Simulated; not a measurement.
# Tl4Cr4O12, PBE +U: a self-consistent calculation at fixed positions

Program: an electronic-structure code (development build), plane waves with its own PAW datasets. The cell is a known structure type with other elements put in, at an estimated volume. It was generated, and needn't be a real material.

## Input

Lengths are in Å, energies in eV and positions fractional. Keys for the starting density, mixing and convergence are left out.

```yaml
crystal:
  lattice:
    - [2.78711856, 4.82743051, 0.0]
    - [-5.57423713, 9.65486103, 0.0]
    - [0.0, 0.0, 4.78142922]
  atoms:
    - { symbol: Tl, position: [0.3333, 0.1667, 0.75] }
    - { symbol: Tl, position: [0.3333, 0.6667, 0.75] }
    - { symbol: Tl, position: [0.6666, 0.33335, 0.25] }
    - { symbol: Tl, position: [0.6666, 0.83335, 0.25] }
    - { symbol: Cr, position: [0.0, 0.0, 0.0014], spin: 3.0 }
    - { symbol: Cr, position: [0.0, 0.5, 0.0014], spin: -3.0 }
    - { symbol: Cr, position: [0.0, 0.0, 0.5014], spin: 3.0 }
    - { symbol: Cr, position: [0.0, 0.5, 0.5014], spin: -3.0 }
    - { symbol: O, position: [0.1572, 0.3428, 0.2772] }
    - { symbol: O, position: [0.1572, 0.8428, 0.2772] }
    - { symbol: O, position: [0.3144, 0.4214, 0.7772] }
    - { symbol: O, position: [0.3144, 0.9214, 0.7772] }
    - { symbol: O, position: [0.1572, 0.0786, 0.2772] }
    - { symbol: O, position: [0.1572, 0.5786, 0.2772] }
    - { symbol: O, position: [0.8428, 0.1572, 0.7772] }
    - { symbol: O, position: [0.8428, 0.6572, 0.7772] }
    - { symbol: O, position: [0.6856, 0.0786, 0.2772] }
    - { symbol: O, position: [0.6856, 0.5786, 0.2772] }
    - { symbol: O, position: [0.8428, 0.4214, 0.7772] }
    - { symbol: O, position: [0.8428, 0.9214, 0.7772] }
kpoints:
  mp_grid: { grid: [4, 2, 4], shift: [0.0, 0.0, 0.5] }
magnetization:
  spin_polarized: true
scf:
  occupations: { method: fermi_dirac }
hamiltonian:
  pseudopotentials: { kind: paw }
  xc: pbe
  hubbard: { projectors: atomic, sites: [{ species: Cr, l: d, u_eff: 1.53 }] }
basis:
  ecutwfc: 420
```

## Result

- Free energy: -66084.7931 eV per cell, -3304.2397 eV per atom (its zero depends on the PAW datasets)
- Energy extrapolated to zero smearing: -66084.6551 eV per cell
- Valence electrons: 180
- k-points at the start of the run: 16
- Spin: collinear
- Total spin moment of the cell: about 0.0 μB

Electrons near each atom are the smooth valence density's integral over a sphere (radii in Å: Tl 1.40, Cr 1.40, O 0.95). The spheres may overlap, only waves up to 11 Å⁻¹ are summed, and the values aren't ionic charges. The spin moments are the program's own, from other spheres that don't overlap.

| Atom | Electrons | Spin moment, μB |
|---|---|---|
| Tl 1 | 11.09 | -0.03 |
| Tl 2 | 11.09 | 0.03 |
| Tl 3 | 11.09 | 0.03 |
| Tl 4 | 11.09 | -0.03 |
| Cr 5 | 14.87 | 1.27 |
| Cr 6 | 14.87 | -1.27 |
| Cr 7 | 14.87 | 1.27 |
| Cr 8 | 14.87 | -1.27 |
| O 9 | 5.60 | 0.10 |
| O 10 | 5.60 | -0.10 |
| O 11 | 5.60 | 0.09 |
| O 12 | 5.60 | -0.09 |
| O 13 | 5.60 | -0.09 |
| O 14 | 5.60 | 0.09 |
| O 15 | 5.60 | -0.10 |
| O 16 | 5.60 | 0.10 |
| O 17 | 5.60 | -0.09 |
| O 18 | 5.60 | 0.09 |
| O 19 | 5.60 | 0.09 |
| O 20 | 5.60 | -0.09 |

Long-wave Fourier components of the smooth valence density, as its integral over the cell times exp(-iG·r), in electrons:

| h k l | d, Å | Re | Im |
|---|---|---|---|
| 0 2 0 | 4.827 | 41.7 | 0.01 |
| 1 0 0 | 4.827 | 41.7 | -0.01 |
| 1 2 0 | 4.827 | 41.8 | 0.00 |
| 0 2 1 | 3.397 | 12.8 | 2.41 |
| 0 2 -1 | 3.397 | -12.8 | 2.43 |
| 1 0 1 | 3.397 | 12.8 | 2.43 |
| 1 0 -1 | 3.397 | -12.8 | 2.41 |
| 1 2 1 | 3.397 | -12.8 | -2.42 |
| 1 2 -1 | 3.397 | 12.8 | -2.42 |
| 1 -2 0 | 2.787 | 44.3 | 0.02 |
| 1 4 0 | 2.787 | 44.3 | -0.01 |
| 2 2 0 | 2.787 | 44.3 | 0.01 |
| 0 4 0 | 2.414 | -1.01 | 0.01 |
| 2 0 0 | 2.414 | -1.01 | -0.01 |

This state isn't known to be the ground state.
